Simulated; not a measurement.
# O4F4In4, a composed functional: a self-consistent calculation at fixed positions

Program: an electronic-structure code (development build), plane waves with its own PAW datasets. The cell matches entry 2107211 of the Crystallography Open Database, at 1.024 times its volume per atom.

## Input

Lengths are in Å, energies in eV and positions fractional. Keys for the starting density, mixing and convergence are left out.

```yaml
crystal:
  lattice:
    - [-4.211314, 0.0, 3.547564]
    - [4.211314, 0.0, 3.547564]
    - [0.0, 5.13361, 3.547564]
  atoms:
    - { symbol: O, position: [0.7382, 0.9882, 0.5236] }
    - { symbol: O, position: [0.0118, 0.2618, 0.9764] }
    - { symbol: O, position: [0.2618, 0.0118, 0.4764] }
    - { symbol: O, position: [0.9882, 0.7382, 0.0236] }
    - { symbol: F, position: [0.5, 0.5, 0.0] }
    - { symbol: F, position: [0.0, 0.5, 0.5] }
    - { symbol: F, position: [0.5, 0.5, 0.5] }
    - { symbol: F, position: [0.5, 0.0, 0.0] }
    - { symbol: In, position: [0.6742, 0.3258, 0.25] }
    - { symbol: In, position: [0.0758, 0.9242, 0.25] }
    - { symbol: In, position: [0.3258, 0.6742, 0.75] }
    - { symbol: In, position: [0.9242, 0.0758, 0.75] }
kpoints:
  mp_grid: { grid: [4, 4, 4], shift: [0.0, 0.0, 0.5] }
magnetization:
  spin_polarized: false
scf:
  occupations: { method: gaussian, width: 0.0638 }
  lower_state_search: "off"
hamiltonian:
  pseudopotentials: { kind: paw }
  xc: { exchange: r2scan, correlation: pbe }
basis:
  ecutwfc: 500
```

## Result

- Free energy: -27965.9724 eV per cell, -2330.4977 eV per atom (its zero depends on the PAW datasets)
- Energy extrapolated to zero smearing: -27965.9724 eV per cell
- Valence electrons: 104
- k-points at the start of the run: 15
- Spin: not polarised

Electrons near each atom are the smooth valence density's integral over a sphere (radii in Å: O 0.95, F 0.96, In 1.40). The spheres may overlap, only waves up to 11 Å⁻¹ are summed, and the values aren't ionic charges.

| Atom | Electrons |
|---|---|
| O 1 | 5.76 |
| O 2 | 5.76 |
| O 3 | 5.76 |
| O 4 | 5.76 |
| F 5 | 6.77 |
| F 6 | 6.77 |
| F 7 | 6.77 |
| F 8 | 6.77 |
| In 9 | 11.48 |
| In 10 | 11.48 |
| In 11 | 11.48 |
| In 12 | 11.48 |

Long-wave Fourier components of the smooth valence density, as its integral over the cell times exp(-iG·r), in electrons:

| h k l | d, Å | Re | Im |
|---|---|---|---|
| 0 1 0 | 4.798 | 5.82 | 0.00 |
| 0 1 1 | 4.798 | -5.82 | 0.00 |
| 1 0 0 | 4.798 | 5.82 | 0.00 |
| 1 0 1 | 4.798 | 5.82 | 0.00 |
| 1 -1 1 | 3.256 | -28.7 | 0.00 |
| 1 -1 -1 | 3.256 | 28.7 | 0.00 |
| 1 1 0 | 2.918 | 26.7 | 0.00 |
| 1 1 2 | 2.918 | -26.7 | 0.00 |
| 0 1 2 | 2.895 | -6.39 | 0.00 |
| 0 1 -1 | 2.895 | 6.39 | 0.00 |
| 1 0 2 | 2.895 | -6.39 | 0.00 |
| 1 0 -1 | 2.895 | -6.39 | 0.00 |
| 0 2 1 | 2.713 | 5.33 | 0.00 |
| 2 0 1 | 2.713 | -5.33 | 0.00 |

This state isn't known to be the ground state.
